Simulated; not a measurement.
# RbGdS2, r2SCAN: a self-consistent calculation at fixed positions

Program: an electronic-structure code (development build), plane waves with its own PAW datasets. The cell matches entry 4004090 of the Crystallography Open Database, at 0.971 times its volume per atom.

## Input

Lengths are in Å, energies in eV and positions fractional. Keys for the starting density, mixing and convergence are left out.

```yaml
crystal:
  lattice:
    - [2.02861288, 1.17122727, 7.55013267]
    - [-2.02861288, 1.17122727, 7.55013267]
    - [0.0, -2.34244464, 7.55013267]
  atoms:
    - { symbol: Rb, position: [0.0, 0.0, 0.0] }
    - { symbol: Gd, position: [0.5, 0.5, 0.5] }
    - { symbol: S, position: [0.2324, 0.2324, 0.2324] }
    - { symbol: S, position: [0.7676, 0.7676, 0.7676] }
kpoints:
  mp_grid: { grid: [5, 5, 5], shift: [0.0, 0.0, 0.0] }
magnetization:
  spin_polarized: false
scf:
  occupations: { method: fermi_dirac, width: 0.1257 }
  lower_state_search: standard
hamiltonian:
  pseudopotentials: { kind: paw }
  xc: r2scan
basis:
  ecutwfc: 500
```

## Result

- Free energy: -14435.8133 eV per cell, -3608.9533 eV per atom (its zero depends on the PAW datasets)
- Energy extrapolated to zero smearing: -14435.6898 eV per cell
- Valence electrons: 39
- k-points at the start of the run: 19
- Spin: not polarised

Electrons near each atom are the smooth valence density's integral over a sphere (radii in Å: Rb 1.40, Gd 1.40, S 1.32). The spheres may overlap, only waves up to 11 Å⁻¹ are summed, and the values aren't ionic charges.

| Atom | Electrons |
|---|---|
| Rb 1 | 7.49 |
| Gd 2 | 15.75 |
| S 3 | 5.40 |
| S 4 | 5.40 |

Long-wave Fourier components of the smooth valence density, as its integral over the cell times exp(-iG·r), in electrons:

| h k l | d, Å | Re | Im |
|---|---|---|---|
| 1 1 1 | 7.550 | -11.9 | 0.00 |
| 2 2 2 | 3.775 | 11.8 | 0.00 |
| 0 0 1 | 3.472 | -5.97 | 0.00 |
| 0 1 0 | 3.472 | -5.97 | 0.00 |
| 1 0 0 | 3.472 | -5.97 | 0.00 |
| 1 1 0 | 3.356 | 9.91 | 0.00 |
| 0 1 1 | 3.356 | 9.91 | 0.00 |
| 1 0 1 | 3.356 | 9.91 | 0.00 |
| 1 1 2 | 2.986 | 19.4 | 0.00 |
| 1 2 1 | 2.986 | 19.4 | 0.00 |
| 2 1 1 | 2.986 | 19.4 | 0.00 |
| 2 2 1 | 2.776 | -3.60 | 0.00 |
| 1 2 2 | 2.776 | -3.60 | 0.00 |
| 2 1 2 | 2.776 | -3.60 | 0.00 |

This state isn't known to be the ground state.
